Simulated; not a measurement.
# Li4Sn2Zn2, a composed functional: a self-consistent calculation at fixed positions

Program: an electronic-structure code (development build), plane waves with its own PAW datasets. The cell is strained, with displaced atoms. It was generated, and needn't be a real material.

## Input

Lengths are in Å, energies in eV and positions fractional. Keys for the starting density, mixing and convergence are left out.

```yaml
crystal:
  lattice:
    - [-3.122938, 6.455867, 3.235148]
    - [3.280435, 0.01791, 3.356826]
    - [3.253753, 3.271046, 0.044592]
  atoms:
    - { symbol: Li, position: [0.120641, 0.398329, 0.232699] }
    - { symbol: Li, position: [0.665122, 0.957822, 0.191447] }
    - { symbol: Li, position: [0.372698, 0.130828, 0.747105] }
    - { symbol: Li, position: [0.89435, 0.643984, 0.759607] }
    - { symbol: Sn, position: [0.971878, 0.967791, 0.028995] }
    - { symbol: Sn, position: [0.51024, 0.531644, 0.993185] }
    - { symbol: Zn, position: [0.251085, 0.756369, 0.502004] }
    - { symbol: Zn, position: [0.741305, 0.235649, 0.549242] }
kpoints:
  mp_grid: { grid: [3, 5, 5], shift: [0.0, 0.0, 0.0] }
magnetization:
  spin_polarized: false
scf:
  occupations: { method: fermi_dirac }
  lower_state_search: "off"
hamiltonian:
  pseudopotentials: { kind: paw }
  xc: { exchange: { slater: 0.76, rpw86: 0.24 }, correlation: lyp }
basis:
  ecutwfc: 420
```

## Result

- Free energy: -19054.3743 eV per cell, -2381.7968 eV per atom (its zero depends on the PAW datasets)
- Energy extrapolated to zero smearing: -19054.3218 eV per cell
- Valence electrons: 64
- k-points at the start of the run: 38
- Spin: not polarised

Electrons near each atom are the smooth valence density's integral over a sphere (radii in Å: Li 1.40, Sn 1.40, Zn 1.40). The spheres may overlap, only waves up to 11 Å⁻¹ are summed, and the values aren't ionic charges.

| Atom | Electrons |
|---|---|
| Li 1 | 2.75 |
| Li 2 | 3.09 |
| Li 3 | 2.75 |
| Li 4 | 2.90 |
| Sn 5 | 12.36 |
| Sn 6 | 12.26 |
| Zn 7 | 11.03 |
| Zn 8 | 11.10 |

Long-wave Fourier components of the smooth valence density, as its integral over the cell times exp(-iG·r), in electrons:

| h k l | d, Å | Re | Im |
|---|---|---|---|
| 1 0 0 | 7.391 | -0.01 | 3.22 |
| 0 1 0 | 4.004 | 1.78 | 3.45 |
| 0 1 1 | 3.951 | 1.30 | 1.64 |
| 1 0 1 | 3.929 | -1.82 | 0.77 |
| 1 1 1 | 3.817 | 0.57 | 1.82 |
| 1 -1 0 | 3.788 | -0.35 | 0.97 |
| 0 0 1 | 3.748 | 1.93 | 1.80 |
| 2 0 0 | 3.695 | -0.64 | 1.39 |
| 1 1 0 | 3.303 | 27.1 | 4.02 |
| 2 0 1 | 3.245 | 27.0 | -0.80 |
| 1 -1 -1 | 3.226 | 26.6 | 4.84 |
| 2 1 1 | 3.017 | -1.86 | 6.01 |
| 2 -1 0 | 2.967 | -0.65 | 0.62 |
| 1 0 -1 | 2.959 | 1.98 | 5.09 |

This state isn't known to be the ground state.
